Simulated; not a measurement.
# TlS2Ta, PBE: a self-consistent calculation at fixed positions

Program: an electronic-structure code (development build), plane waves with its own PAW datasets. The cell is a known structure type with other elements put in, at an estimated volume. It was generated, and needn't be a real material.

## Input

Lengths are in Å, energies in eV and positions fractional. Keys for the starting density, mixing and convergence are left out.

```yaml
crystal:
  lattice:
    - [1.851989, 3.207738, 0.0]
    - [-1.851989, 3.207738, 0.0]
    - [0.0, -2.138492, 7.265618]
  atoms:
    - { symbol: Tl, position: [0.0, 0.0, 0.0] }
    - { symbol: S, position: [0.142, 0.142, 0.426] }
    - { symbol: S, position: [0.26, 0.26, 0.78] }
    - { symbol: Ta, position: [0.858, 0.858, 0.574] }
kpoints:
  mp_grid: { grid: [6, 6, 3], shift: [0.5, 0.5, 0.5] }
magnetization:
  spin_polarized: false
scf:
  occupations: { method: gaussian, width: 0.0541 }
  lower_state_search: "off"
hamiltonian:
  pseudopotentials: { kind: paw }
  xc: pbe
basis:
  ecutwfc: 420
```

## Result

- Free energy: -23181.3680 eV per cell, -5795.3420 eV per atom (its zero depends on the PAW datasets)
- Energy extrapolated to zero smearing: -23181.3669 eV per cell
- Valence electrons: 38
- k-points at the start of the run: 33
- Spin: not polarised

Electrons near each atom are the smooth valence density's integral over a sphere (radii in Å: Tl 1.40, S 1.32, Ta 1.40). The spheres may overlap, only waves up to 11 Å⁻¹ are summed, and the values aren't ionic charges.

| Atom | Electrons |
|---|---|
| Tl 1 | 11.38 |
| S 2 | 5.68 |
| S 3 | 5.57 |
| Ta 4 | 11.34 |

Long-wave Fourier components of the smooth valence density, as its integral over the cell times exp(-iG·r), in electrons:

| h k l | d, Å | Re | Im |
|---|---|---|---|
| 0 0 1 | 7.266 | -2.38 | 7.80 |
| 0 0 2 | 3.633 | 11.8 | -2.40 |
| 0 1 0 | 3.174 | 13.4 | 0.30 |
| 1 1 -1 | 3.174 | 13.4 | -0.30 |
| 1 0 0 | 3.174 | 13.4 | 0.30 |
| 0 1 -1 | 3.077 | 2.39 | -4.25 |
| 1 1 0 | 3.077 | 2.39 | 4.24 |
| 1 0 -1 | 3.077 | 2.39 | -4.25 |
| 0 1 1 | 2.764 | 1.07 | -2.11 |
| 1 1 -2 | 2.764 | 1.07 | 2.11 |
| 1 0 1 | 2.764 | 1.07 | -2.11 |
| 0 1 -2 | 2.584 | 3.35 | 5.13 |
| 1 1 1 | 2.584 | 3.35 | -5.13 |
| 1 0 -2 | 2.584 | 3.35 | 5.13 |

This state isn't known to be the ground state.
